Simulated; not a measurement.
# YbGe2Pd2, PBE: a self-consistent calculation at fixed positions

Program: an electronic-structure code (development build), plane waves with its own PAW datasets. The cell is strained, with displaced atoms. It was generated, and needn't be a real material.

## Input

Lengths are in Å, energies in eV and positions fractional. Keys for the starting density, mixing and convergence are left out.

```yaml
crystal:
  lattice:
    - [0.014678, 4.309086, -0.00525]
    - [4.255297, 0.014678, -0.062524]
    - [2.207967, 2.16801, -5.26355]
  atoms:
    - { symbol: Yb, position: [0.976055, 0.030859, 0.985021] }
    - { symbol: Ge, position: [0.360435, 0.402954, 0.245871] }
    - { symbol: Ge, position: [0.584404, 0.638696, 0.756558] }
    - { symbol: Pd, position: [0.814968, 0.230341, 0.483316] }
    - { symbol: Pd, position: [0.250771, 0.798904, 0.500755] }
kpoints:
  mp_grid: { grid: [5, 5, 4], shift: [0.0, 0.5, 0.0] }
magnetization:
  spin_polarized: false
scf:
  occupations: { method: cold, width: 0.1988 }
  lower_state_search: "off"
hamiltonian:
  pseudopotentials: { kind: paw }
  xc: pbe
basis:
  ecutwfc: 420
```

## Result

- Free energy: -36333.2416 eV per cell, -7266.6483 eV per atom (its zero depends on the PAW datasets)
- Energy extrapolated to zero smearing: -36333.3246 eV per cell
- Valence electrons: 88
- k-points at the start of the run: 51
- Spin: not polarised

Electrons near each atom are the smooth valence density's integral over a sphere (radii in Å: Yb 1.40, Ge 1.40, Pd 1.40). The spheres may overlap, only waves up to 11 Å⁻¹ are summed, and the values aren't ionic charges.

| Atom | Electrons |
|---|---|
| Yb 1 | 21.95 |
| Ge 2 | 13.34 |
| Ge 3 | 13.17 |
| Pd 4 | 17.53 |
| Pd 5 | 17.49 |

Long-wave Fourier components of the smooth valence density, as its integral over the cell times exp(-iG·r), in electrons:

| h k l | d, Å | Re | Im |
|---|---|---|---|
| 0 0 1 | 5.228 | -9.45 | 0.40 |
| 1 0 1 | 3.987 | -0.44 | 2.77 |
| 1 0 0 | 3.981 | 7.47 | -1.22 |
| 0 1 1 | 3.980 | -4.04 | 0.56 |
| 0 1 0 | 3.901 | 8.14 | -2.03 |
| 1 1 1 | 3.038 | 13.1 | 7.33 |
| 1 -1 0 | 3.017 | 12.7 | 13.9 |
| 0 1 2 | 2.735 | 34.9 | -1.87 |
| 1 0 2 | 2.713 | 29.3 | 6.98 |
| 1 0 -1 | 2.707 | 21.2 | 4.29 |
| 0 1 -1 | 2.659 | 22.8 | -5.27 |
| 1 1 2 | 2.652 | 34.2 | -1.96 |
| 1 -1 -1 | 2.635 | 34.1 | 1.05 |
| 0 0 2 | 2.614 | 17.3 | 5.15 |

This state isn't known to be the ground state.
